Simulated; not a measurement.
# Ti2Pr2Ge2, PBE: a self-consistent calculation at fixed positions

Program: an electronic-structure code (development build), plane waves with its own PAW datasets. The cell matches entry 1526895 of the Crystallography Open Database, at 0.987 times its volume per atom.

## Input

Lengths are in Å, energies in eV and positions fractional. Keys for the starting density, mixing and convergence are left out.

```yaml
crystal:
  lattice:
    - [4.09845531, 0.0, 0.0]
    - [0.0, 4.09845531, 0.0]
    - [0.0, 0.0, 7.83654122]
  atoms:
    - { symbol: Ti, position: [0.75, 0.25, 0.0], spin: 1.0 }
    - { symbol: Ti, position: [0.25, 0.75, 0.0], spin: 1.0 }
    - { symbol: Pr, position: [0.25, 0.25, 0.65], spin: 2.0 }
    - { symbol: Pr, position: [0.75, 0.75, 0.35], spin: 2.0 }
    - { symbol: Ge, position: [0.25, 0.25, 0.222], spin: 0.0 }
    - { symbol: Ge, position: [0.75, 0.75, 0.778], spin: 0.0 }
kpoints:
  mp_grid: { grid: [5, 5, 3], shift: [0.5, 0.5, 0.5] }
magnetization:
  spin_polarized: true
scf:
  occupations: { method: fermi_dirac }
hamiltonian:
  pseudopotentials: { kind: paw }
  xc: pbe
basis:
  ecutwfc: 420
```

## Result

- Free energy: -27462.1861 eV per cell, -4577.0310 eV per atom (its zero depends on the PAW datasets)
- Energy extrapolated to zero smearing: -27461.9190 eV per cell
- Valence electrons: 78
- k-points at the start of the run: 38 (the crystal's symmetry wasn't imposed)
- Spin: collinear
- Total spin moment of the cell: about 5.2 μB

Electrons near each atom are the smooth valence density's integral over a sphere (radii in Å: Ti 1.40, Pr 1.40, Ge 1.40). The spheres may overlap, only waves up to 11 Å⁻¹ are summed, and the values aren't ionic charges. The spin moments are the program's own, from other spheres that don't overlap.

| Atom | Electrons | Spin moment, μB |
|---|---|---|
| Ti 1 | 10.95 | 0.00 |
| Ti 2 | 10.95 | 0.00 |
| Pr 3 | 10.49 | 2.21 |
| Pr 4 | 10.49 | 2.21 |
| Ge 5 | 13.18 | -0.03 |
| Ge 6 | 13.18 | -0.03 |

Long-wave Fourier components of the smooth valence density, as its integral over the cell times exp(-iG·r), in electrons:

| h k l | d, Å | Re | Im |
|---|---|---|---|
| 0 0 1 | 7.837 | 13.4 | 0.00 |
| 0 0 2 | 3.918 | -8.25 | 0.00 |
| 0 1 1 | 3.632 | -9.64 | 0.00 |
| 0 1 -1 | 3.632 | 9.64 | 0.00 |
| 1 0 1 | 3.632 | -9.64 | 0.00 |
| 1 0 -1 | 3.632 | 9.64 | 0.00 |
| 1 1 0 | 2.898 | -15.6 | 0.00 |
| 1 -1 0 | 2.898 | 15.6 | 0.00 |
| 0 1 2 | 2.832 | -16.2 | 0.00 |
| 0 1 -2 | 2.832 | 16.2 | 0.00 |
| 1 0 2 | 2.832 | -16.2 | 0.00 |
| 1 0 -2 | 2.832 | 16.2 | 0.00 |
| 1 1 1 | 2.718 | 15.8 | -0.01 |
| 1 1 -1 | 2.718 | 15.8 | -0.01 |

This state isn't known to be the ground state. An open f shell has many self-consistent states, and a run often ends in a higher one.
